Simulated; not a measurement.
# F3LaAg2, r2SCAN: a self-consistent calculation at fixed positions

Program: an electronic-structure code (development build), plane waves with its own PAW datasets. The cell is a known structure type with other elements put in, then strained and with its atoms displaced. It was generated, and needn't be a real material.

## Input

Lengths are in Å, energies in eV and positions fractional. Keys for the starting density, mixing and convergence are left out.

```yaml
crystal:
  lattice:
    - [5.490025, 0.034302, -0.009168]
    - [-2.715306, 4.766055, 0.014878]
    - [-0.006409, 0.008309, 3.871591]
  atoms:
    - { symbol: F, position: [0.480569, 0.992715, 0.43462] }
    - { symbol: F, position: [0.538917, 0.521979, 0.574228] }
    - { symbol: F, position: [0.026397, 0.545886, 0.385154] }
    - { symbol: La, position: [0.962765, 0.988777, 0.975991] }
    - { symbol: Ag, position: [0.364693, 0.632263, 0.937747] }
    - { symbol: Ag, position: [0.645994, 0.328749, 0.953792] }
kpoints:
  mp_grid: { grid: [4, 4, 5], shift: [0.0, 0.5, 0.0] }
magnetization:
  spin_polarized: false
scf:
  occupations: { method: fermi_dirac }
  lower_state_search: "off"
hamiltonian:
  pseudopotentials: { kind: paw }
  xc: r2scan
basis:
  ecutwfc: 500
```

## Result

- Free energy: -23900.2509 eV per cell, -3983.3751 eV per atom (its zero depends on the PAW datasets)
- Energy extrapolated to zero smearing: -23900.1875 eV per cell
- Valence electrons: 70
- k-points at the start of the run: 40
- Spin: not polarised

Electrons near each atom are the smooth valence density's integral over a sphere (radii in Å: F 0.96, La 1.40, Ag 1.40). The spheres may overlap, only waves up to 11 Å⁻¹ are summed, and the values aren't ionic charges.

| Atom | Electrons |
|---|---|
| F 1 | 6.65 |
| F 2 | 6.77 |
| F 3 | 6.65 |
| La 4 | 8.14 |
| Ag 5 | 18.17 |
| Ag 6 | 18.09 |

Long-wave Fourier components of the smooth valence density, as its integral over the cell times exp(-iG·r), in electrons:

| h k l | d, Å | Re | Im |
|---|---|---|---|
| 1 0 0 | 4.787 | -19.8 | 2.02 |
| 0 1 0 | 4.783 | -17.5 | 1.21 |
| 1 -1 0 | 4.736 | -7.97 | 0.45 |
| 0 0 1 | 3.872 | 17.5 | 6.79 |
| 0 1 1 | 3.016 | -5.63 | -9.38 |
| 1 0 -1 | 3.011 | -4.83 | 10.5 |
| 1 0 1 | 3.009 | -6.55 | -6.68 |
| 1 -1 -1 | 3.005 | 3.90 | -4.14 |
| 0 1 -1 | 3.003 | -6.42 | 1.59 |
| 1 -1 1 | 2.990 | -0.02 | 9.40 |
| 1 1 0 | 2.772 | 21.9 | 2.64 |
| 2 -1 0 | 2.745 | 19.3 | 0.28 |
| 1 -2 0 | 2.742 | 19.1 | -4.03 |
| 2 0 0 | 2.394 | 11.5 | -1.17 |

This state isn't known to be the ground state.
